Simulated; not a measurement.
# Cr4N4, a composed functional: a self-consistent calculation at fixed positions

Program: an electronic-structure code (development build), plane waves with its own PAW datasets. The cell is strained, with displaced atoms. It was generated, and needn't be a real material.

## Input

Lengths are in Å, energies in eV and positions fractional. Keys for the starting density, mixing and convergence are left out.

```yaml
crystal:
  lattice:
    - [-2.088345, 4.234498, 2.102318]
    - [2.131801, -2.099012, 4.211619]
    - [2.097766, 2.110563, 0.022793]
  atoms:
    - { symbol: Cr, position: [0.007399, 0.017841, 0.038852] }
    - { symbol: Cr, position: [0.043575, 0.521241, 0.474868] }
    - { symbol: Cr, position: [0.44388, 0.691188, 0.764759] }
    - { symbol: Cr, position: [0.50066, 0.19395, 0.273918] }
    - { symbol: "N", position: [0.214564, 0.36541, 0.86695] }
    - { symbol: "N", position: [0.22866, 0.872135, 0.339221] }
    - { symbol: "N", position: [0.74713, 0.076309, 0.727848] }
    - { symbol: "N", position: [0.777266, 0.652834, 0.070225] }
kpoints:
  mp_grid: { grid: [4, 4, 6], shift: [0.0, 0.0, 0.0] }
magnetization:
  spin_polarized: false
scf:
  occupations: { method: fermi_dirac }
  lower_state_search: "off"
hamiltonian:
  pseudopotentials: { kind: paw }
  xc: { exchange: r2scan, correlation: pbesol }
basis:
  ecutwfc: 500
```

## Result

- Free energy: -15089.5244 eV per cell, -1886.1906 eV per atom (its zero depends on the PAW datasets)
- Energy extrapolated to zero smearing: -15089.3440 eV per cell
- Valence electrons: 76
- k-points at the start of the run: 52
- Spin: not polarised

Electrons near each atom are the smooth valence density's integral over a sphere (radii in Å: Cr 1.40, N 1.02). The spheres may overlap, only waves up to 11 Å⁻¹ are summed, and the values aren't ionic charges.

| Atom | Electrons |
|---|---|
| Cr 1 | 14.48 |
| Cr 2 | 14.34 |
| Cr 3 | 13.99 |
| Cr 4 | 13.76 |
| N 5 | 5.20 |
| N 6 | 5.17 |
| N 7 | 4.98 |
| N 8 | 4.85 |

Long-wave Fourier components of the smooth valence density, as its integral over the cell times exp(-iG·r), in electrons:

| h k l | d, Å | Re | Im |
|---|---|---|---|
| 0 1 0 | 5.082 | 1.33 | 1.68 |
| 1 0 0 | 4.852 | 2.47 | -7.61 |
| 1 -1 0 | 3.873 | -2.73 | 3.72 |
| 1 1 0 | 3.232 | 1.89 | 5.56 |
| 1 0 1 | 2.856 | 1.90 | 0.61 |
| 0 0 1 | 2.834 | 2.35 | -2.05 |
| 0 1 1 | 2.544 | 1.52 | -6.85 |
| 0 2 0 | 2.541 | 3.89 | -14.4 |
| 1 -1 1 | 2.535 | -2.01 | 4.80 |
| 1 1 1 | 2.446 | 18.8 | 0.08 |
| 1 -2 0 | 2.438 | 18.7 | -6.45 |
| 2 0 0 | 2.426 | 18.1 | -0.91 |
| 0 1 -1 | 2.411 | 20.0 | 5.82 |
| 2 -1 0 | 2.360 | 6.12 | 3.86 |

This state isn't known to be the ground state.
